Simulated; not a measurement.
# Br2N2Ca4, r2SCAN: a self-consistent calculation at fixed positions

Program: an electronic-structure code (development build), plane waves with its own PAW datasets. The cell is a known structure type with other elements put in, then strained and with its atoms displaced. It was generated, and needn't be a real material.

## Input

Lengths are in Å, energies in eV and positions fractional. Keys for the starting density, mixing and convergence are left out.

```yaml
crystal:
  lattice:
    - [1.879865, 3.304094, 0.004732]
    - [-1.7035, 3.20227, 0.021698]
    - [-0.097067, 0.087304, 20.551982]
  atoms:
    - { symbol: Br, position: [0.326243, 0.339077, 0.748326] }
    - { symbol: Br, position: [0.667682, 0.686687, 0.251023] }
    - { symbol: "N", position: [0.991296, 0.996373, 0.00452] }
    - { symbol: "N", position: [0.01313, 0.001704, 0.499783] }
    - { symbol: Ca, position: [0.324064, 0.34102, 0.081408] }
    - { symbol: Ca, position: [0.650676, 0.680514, 0.58228] }
    - { symbol: Ca, position: [0.334709, 0.300533, 0.416218] }
    - { symbol: Ca, position: [0.660132, 0.679365, 0.916644] }
kpoints:
  mp_grid: { grid: [6, 6, 1], shift: [0.0, 0.5, 0.0] }
magnetization:
  spin_polarized: false
scf:
  occupations: { method: fermi_dirac }
  lower_state_search: "off"
hamiltonian:
  pseudopotentials: { kind: paw }
  xc: r2scan
basis:
  ecutwfc: 500
```

## Result

- Free energy: -13646.1049 eV per cell, -1705.7631 eV per atom (its zero depends on the PAW datasets)
- Energy extrapolated to zero smearing: -13646.0634 eV per cell
- Valence electrons: 64
- k-points at the start of the run: 18
- Spin: not polarised

Electrons near each atom are the smooth valence density's integral over a sphere (radii in Å: Br 1.40, N 1.02, Ca 1.40). The spheres may overlap, only waves up to 11 Å⁻¹ are summed, and the values aren't ionic charges.

| Atom | Electrons |
|---|---|
| Br 1 | 5.98 |
| Br 2 | 5.98 |
| N 3 | 4.53 |
| N 4 | 4.52 |
| Ca 5 | 8.36 |
| Ca 6 | 8.32 |
| Ca 7 | 8.31 |
| Ca 8 | 8.30 |

Long-wave Fourier components of the smooth valence density, as the integral over the cell of the density times exp(-iG·r), in electrons:

| h k l | d, Å | Re | Im |
|---|---|---|---|
| 0 0 1 | 20.551 | -0.08 | -0.13 |
| 0 0 2 | 10.275 | 15.5 | -0.13 |
| 0 0 3 | 6.850 | 0.51 | -0.45 |
| 0 0 4 | 5.138 | 6.06 | -0.77 |
| 0 0 5 | 4.110 | -0.29 | -0.74 |
| 0 0 6 | 3.425 | -24.0 | -1.51 |
| 1 1 0 | 3.249 | -9.18 | -0.45 |
| 1 1 1 | 3.214 | 5.02 | 2.05 |
| 1 0 0 | 3.211 | -7.87 | -0.76 |
| 1 1 -1 | 3.205 | -3.89 | 0.74 |
| 1 0 -1 | 3.175 | 4.95 | 0.93 |
| 1 0 1 | 3.171 | -3.80 | -0.02 |
| 1 1 2 | 3.106 | 4.67 | -1.76 |
| 1 1 -2 | 3.090 | 3.66 | 0.67 |

This state isn't known to be the ground state.
